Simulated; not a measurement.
# YbKS2, r2SCAN +U with spin-orbit coupling: a self-consistent calculation at fixed positions

Program: an electronic-structure code (development build), plane waves with its own PAW datasets. The cell is a known structure type with other elements put in, at an estimated volume. It was generated, and needn't be a real material.

## Input

Lengths are in Å, energies in eV and positions fractional. Keys for the starting density, mixing and convergence are left out.

```yaml
crystal:
  lattice:
    - [3.945847, 0.0, 0.0]
    - [-1.972924, 3.417206, 0.0]
    - [0.0, -2.278134, 7.157264]
  atoms:
    - { symbol: Yb, position: [0.5, 0.0, 0.5], spin: 1, spin_axis: [1.0, 0.0, 0.0] }
    - { symbol: K, position: [0.0, 0.0, 0.0] }
    - { symbol: S, position: [0.23444, 0.46888, 0.70332] }
    - { symbol: S, position: [0.76556, 0.53112, 0.29668] }
kpoints:
  mp_grid: { grid: [5, 6, 3], shift: [0.5, 0.5, 0.0] }
magnetization:
  noncollinear: true
  spin_orbit: true
scf:
  occupations: { method: fermi_dirac, width: 0.0486 }
hamiltonian:
  pseudopotentials: { kind: paw_fr }
  xc: r2scan
  hubbard:
    projectors: all-electron-ortho-atomic
    sites: [{ species: Yb, l: f, u_eff: 4.91 }]
basis:
  ecutwfc: 500
```

## Result

- Free energy: -17142.4425 eV per cell, -4285.6106 eV per atom (its zero depends on the PAW datasets)
- Energy extrapolated to zero smearing: -17142.4425 eV per cell
- Valence electrons: 45
- k-points at the start of the run: 45
- Spin: spinor wavefunctions
- Total spin moment of the cell: about (0.9, 0.0, 0.0) μB

Electrons near each atom are the smooth valence density's integral over a sphere (radii in Å: Yb 1.40, K 1.40, S 1.32). The spheres may overlap, only waves up to 11 Å⁻¹ are summed, and the values aren't ionic charges. The spin moments are the program's own, under a smooth weight round each atom that overlaps its neighbours', so an atom can show some of a neighbour's spin and they needn't add up to the total.

| Atom | Electrons | Spin moment (x, y, z), μB |
|---|---|---|
| Yb 1 | 21.85 | 0.87, 0.00, 0.00 |
| K 2 | 7.88 | 0.00, 0.00, 0.00 |
| S 3 | 5.46 | 0.01, 0.00, 0.00 |
| S 4 | 5.46 | 0.01, 0.00, 0.00 |

Eigenvalues of the Hubbard occupation matrices (spin and orbital together):

- Yb 1 4f: 0.04 1.00 1.00 1.00 1.00 1.00 1.00 1.00 1.00 1.00 1.00 1.00 1.00 1.00

Long-wave Fourier components of the smooth valence density, as its integral over the cell times exp(-iG·r), in electrons:

| h k l | d, Å | Re | Im |
|---|---|---|---|
| 0 0 1 | 7.157 | -17.2 | 0.00 |
| 0 0 2 | 3.579 | 17.7 | 0.00 |
| 0 1 -1 | 3.375 | -11.1 | 0.00 |
| 1 0 0 | 3.375 | -11.1 | 0.00 |
| 1 -1 0 | 3.375 | -11.1 | 0.00 |
| 0 1 0 | 3.256 | 16.3 | 0.00 |
| 1 -1 1 | 3.256 | 16.3 | 0.00 |
| 1 0 -1 | 3.256 | 16.3 | 0.00 |
| 0 1 -2 | 2.883 | 25.4 | 0.00 |
| 1 0 1 | 2.883 | 25.4 | 0.00 |
| 1 -1 -1 | 2.883 | 25.4 | 0.00 |
| 0 1 1 | 2.674 | -8.54 | 0.00 |
| 1 0 -2 | 2.674 | -8.54 | 0.00 |
| 1 -1 2 | 2.674 | -8.54 | 0.00 |

This state isn't known to be the ground state.
